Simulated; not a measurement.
# O6CaBa2W, r2SCAN: a self-consistent calculation at fixed positions

Program: an electronic-structure code (development build), plane waves with its own PAW datasets. The cell matches entry 1529016 of the Crystallography Open Database, at 1.029 times its volume per atom.

## Input

Lengths are in Å, energies in eV and positions fractional. Keys for the starting density, mixing and convergence are left out.

```yaml
crystal:
  lattice:
    - [0.0, 5.986096, 0.0]
    - [5.986096, 0.0, 0.0]
    - [2.993048, 2.993048, -4.238217]
  atoms:
    - { symbol: O, position: [0.275, 0.211, 0.0] }
    - { symbol: O, position: [0.211, 0.725, 0.0] }
    - { symbol: O, position: [0.725, 0.789, 0.0] }
    - { symbol: O, position: [0.789, 0.275, 0.0] }
    - { symbol: Ca, position: [0.5, 0.5, 0.0] }
    - { symbol: Ba, position: [0.75, 0.25, 0.5] }
    - { symbol: Ba, position: [0.25, 0.75, 0.5] }
    - { symbol: W, position: [0.0, 0.0, 0.0] }
    - { symbol: O, position: [0.223, 0.223, 0.554] }
    - { symbol: O, position: [0.777, 0.777, 0.446] }
kpoints:
  mp_grid: { grid: [4, 4, 4], shift: [0.0, 0.0, 0.0] }
magnetization:
  spin_polarized: false
scf:
  occupations: { method: cold, width: 0.0153 }
  lower_state_search: "off"
hamiltonian:
  pseudopotentials: { kind: paw }
  xc: r2scan
basis:
  ecutwfc: 500
```

## Result

- Free energy: -27573.5183 eV per cell, -2757.3518 eV per atom (its zero depends on the PAW datasets)
- Energy extrapolated to zero smearing: -27573.5183 eV per cell
- Valence electrons: 80
- k-points at the start of the run: 14
- Spin: not polarised

Electrons near each atom are the smooth valence density's integral over a sphere (radii in Å: O 0.95, Ca 1.40, Ba 1.40, W 1.40). The spheres may overlap, only waves up to 11 Å⁻¹ are summed, and the values aren't ionic charges.

| Atom | Electrons |
|---|---|
| O 1 | 5.69 |
| O 2 | 5.69 |
| O 3 | 5.69 |
| O 4 | 5.69 |
| Ca 5 | 8.88 |
| Ba 6 | 7.35 |
| Ba 7 | 7.35 |
| W 8 | 12.84 |
| O 9 | 5.75 |
| O 10 | 5.75 |

Long-wave Fourier components of the smooth valence density, as the integral over the cell of the density times exp(-iG·r), in electrons:

| h k l | d, Å | Re | Im |
|---|---|---|---|
| 0 1 0 | 4.890 | 5.46 | 0.00 |
| 1 0 0 | 4.890 | 5.46 | 0.00 |
| 0 1 1 | 4.890 | 5.46 | 0.00 |
| 1 0 1 | 4.890 | 5.46 | 0.00 |
| 0 0 1 | 4.238 | 17.0 | 0.00 |
| 1 1 1 | 4.233 | 15.4 | 0.00 |
| 1 -1 0 | 4.233 | 15.4 | 0.00 |
| 1 1 0 | 2.995 | 10.3 | 0.00 |
| 1 -1 1 | 2.995 | 10.3 | 0.00 |
| 1 -1 -1 | 2.995 | 10.3 | 0.00 |
| 1 1 2 | 2.995 | 10.3 | 0.00 |
| 0 2 1 | 2.993 | 11.9 | 0.00 |
| 2 0 1 | 2.993 | 11.9 | 0.00 |
| 0 1 2 | 2.555 | -2.38 | 0.00 |

This state isn't known to be the ground state.
